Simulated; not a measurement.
# S6P2Tl2, a composed functional: a self-consistent calculation at fixed positions

Program: an electronic-structure code (development build), plane waves with its own PAW datasets. The cell is a known structure type with other elements put in, at an estimated volume, with no exact symmetry. It was generated, and needn't be a real material.

## Input

Lengths are in Å, energies in eV and positions fractional. Keys for the starting density, mixing and convergence are left out.

```yaml
crystal:
  lattice:
    - [0.03939116, 6.96388615, -0.02329416]
    - [3.91768555, -3.47451778, 4.50605511]
    - [3.9472704, 3.51985262, -4.49743045]
  atoms:
    - { symbol: S, position: [0.507843, 0.310997, 0.298527] }
    - { symbol: S, position: [0.490231, 0.695128, 0.691245] }
    - { symbol: P, position: [0.345066, 0.341167, 0.657567] }
    - { symbol: P, position: [0.656015, 0.662188, 0.333997] }
    - { symbol: Tl, position: [0.00868, 0.733374, 0.723841] }
    - { symbol: Tl, position: [0.004811, 0.257339, 0.253722] }
    - { symbol: S, position: [0.467002, 0.220624, 0.769608] }
    - { symbol: S, position: [0.985384, 0.235665, 0.780864] }
    - { symbol: S, position: [0.532724, 0.775744, 0.225283] }
    - { symbol: S, position: [0.014921, 0.779896, 0.219898] }
kpoints:
  mp_grid: { grid: [4, 3, 3], shift: [0.0, 0.0, 0.0] }
magnetization:
  spin_polarized: false
scf:
  occupations: { method: fermi_dirac }
  lower_state_search: "off"
hamiltonian:
  pseudopotentials: { kind: paw }
  xc: { exchange: { rpbe: 0.67, b88: 0.33 }, correlation: pbe }
basis:
  ecutwfc: 420
```

## Result

- Free energy: -29890.5381 eV per cell, -2989.0538 eV per atom (its zero depends on the PAW datasets)
- Energy extrapolated to zero smearing: -29890.5381 eV per cell
- Valence electrons: 72
- k-points at the start of the run: 19
- Spin: not polarised

Electrons near each atom are the smooth valence density's integral over a sphere (radii in Å: S 1.32, P 1.39, Tl 1.40). The spheres may overlap, only waves up to 11 Å⁻¹ are summed, and the values aren't ionic charges.

| Atom | Electrons |
|---|---|
| S 1 | 5.56 |
| S 2 | 5.55 |
| P 3 | 5.68 |
| P 4 | 5.83 |
| Tl 5 | 11.12 |
| Tl 6 | 11.13 |
| S 7 | 5.47 |
| S 8 | 5.45 |
| S 9 | 5.54 |
| S 10 | 5.46 |

Long-wave Fourier components of the smooth valence density, as the integral over the cell of the density times exp(-iG·r), in electrons:

| h k l | d, Å | Re | Im |
|---|---|---|---|
| 0 1 0 | 5.923 | -6.00 | 0.02 |
| 0 0 1 | 5.910 | -5.90 | -0.34 |
| 1 -1 1 | 5.521 | 8.31 | -1.04 |
| 1 0 0 | 5.485 | 7.87 | -0.93 |
| 1 0 1 | 5.243 | 10.3 | 0.25 |
| 1 -1 0 | 5.184 | 8.58 | 0.29 |
| 0 1 -1 | 4.490 | 8.57 | -0.70 |
| 0 1 1 | 3.932 | -2.60 | -1.86 |
| 2 -1 1 | 3.482 | 13.1 | -0.49 |
| 1 -1 2 | 3.417 | -2.48 | -0.10 |
| 1 -2 1 | 3.405 | -1.60 | -0.10 |
| 1 1 0 | 3.404 | -1.06 | -0.09 |
| 1 0 -1 | 3.383 | -2.01 | 0.21 |
| 1 0 2 | 3.215 | -11.8 | -1.02 |

This state isn't known to be the ground state.
